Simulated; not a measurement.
# Cu8Nd4, a composed functional: a self-consistent calculation at fixed positions

Program: an electronic-structure code (development build), plane waves with its own PAW datasets. The cell is strained, with displaced atoms. It was generated, and needn't be a real material.

## Input

Lengths are in Å, energies in eV and positions fractional. Keys for the starting density, mixing and convergence are left out.

```yaml
crystal:
  lattice:
    - [-2.095135, 3.450921, 3.630798]
    - [6.336927, 3.508126, 3.607021]
    - [2.141014, 3.431827, -3.585588]
  atoms:
    - { symbol: Cu, position: [0.139462, 0.079998, 0.881505] }
    - { symbol: Cu, position: [0.614573, 0.581364, 0.871733] }
    - { symbol: Cu, position: [0.537398, 0.070451, 0.295302] }
    - { symbol: Cu, position: [0.047172, 0.568926, 0.281216] }
    - { symbol: Cu, position: [0.374427, 0.404104, 0.126727] }
    - { symbol: Cu, position: [0.868934, 0.915783, 0.109448] }
    - { symbol: Cu, position: [0.948913, 0.419406, 0.725368] }
    - { symbol: Cu, position: [0.46545, 0.902813, 0.703064] }
    - { symbol: Nd, position: [0.512282, 0.264588, 0.711068] }
    - { symbol: Nd, position: [0.006621, 0.772333, 0.709534] }
    - { symbol: Nd, position: [0.993742, 0.223408, 0.311299] }
    - { symbol: Nd, position: [0.459714, 0.723885, 0.308311] }
kpoints:
  mp_grid: { grid: [4, 3, 4], shift: [0.0, 0.5, 0.0] }
magnetization:
  spin_polarized: false
scf:
  occupations: { method: fermi_dirac }
  lower_state_search: "off"
hamiltonian:
  pseudopotentials: { kind: paw }
  xc: { exchange: pbe, correlation: lyp }
basis:
  ecutwfc: 420
```

## Result

- Free energy: -82297.5645 eV per cell, -6858.1304 eV per atom (its zero depends on the PAW datasets)
- Energy extrapolated to zero smearing: -82296.4506 eV per cell
- Valence electrons: 208
- k-points at the start of the run: 26
- Spin: not polarised

Electrons near each atom are the smooth valence density's integral over a sphere (radii in Å: Cu 1.40, Nd 1.40). The spheres may overlap, only waves up to 11 Å⁻¹ are summed, and the values aren't ionic charges.

| Atom | Electrons |
|---|---|
| Cu 1 | 18.77 |
| Cu 2 | 18.81 |
| Cu 3 | 18.80 |
| Cu 4 | 18.76 |
| Cu 5 | 18.79 |
| Cu 6 | 18.74 |
| Cu 7 | 18.74 |
| Cu 8 | 18.84 |
| Nd 9 | 11.62 |
| Nd 10 | 11.62 |
| Nd 11 | 11.64 |
| Nd 12 | 11.62 |

Long-wave Fourier components of the smooth valence density, as its integral over the cell times exp(-iG·r), in electrons:

| h k l | d, Å | Re | Im |
|---|---|---|---|
| 0 1 0 | 7.259 | 0.34 | 0.39 |
| 0 1 1 | 5.018 | -3.95 | -1.62 |
| 1 1 0 | 5.009 | -23.7 | -1.67 |
| 1 0 0 | 4.994 | -2.75 | -2.59 |
| 0 0 1 | 4.944 | 21.3 | 1.73 |
| 1 0 -1 | 4.184 | 7.92 | 0.91 |
| 1 -1 -1 | 3.648 | 29.5 | -5.65 |
| 0 2 0 | 3.629 | 32.9 | 4.13 |
| 0 2 1 | 3.617 | 2.27 | -2.25 |
| 1 1 -1 | 3.602 | -36.3 | 0.75 |
| 1 2 0 | 3.591 | -0.09 | 2.54 |
| 1 -1 0 | 3.573 | 0.81 | 1.96 |
| 0 1 -1 | 3.534 | 1.81 | -0.64 |
| 1 1 1 | 3.441 | 72.8 | 5.38 |

This state isn't known to be the ground state.
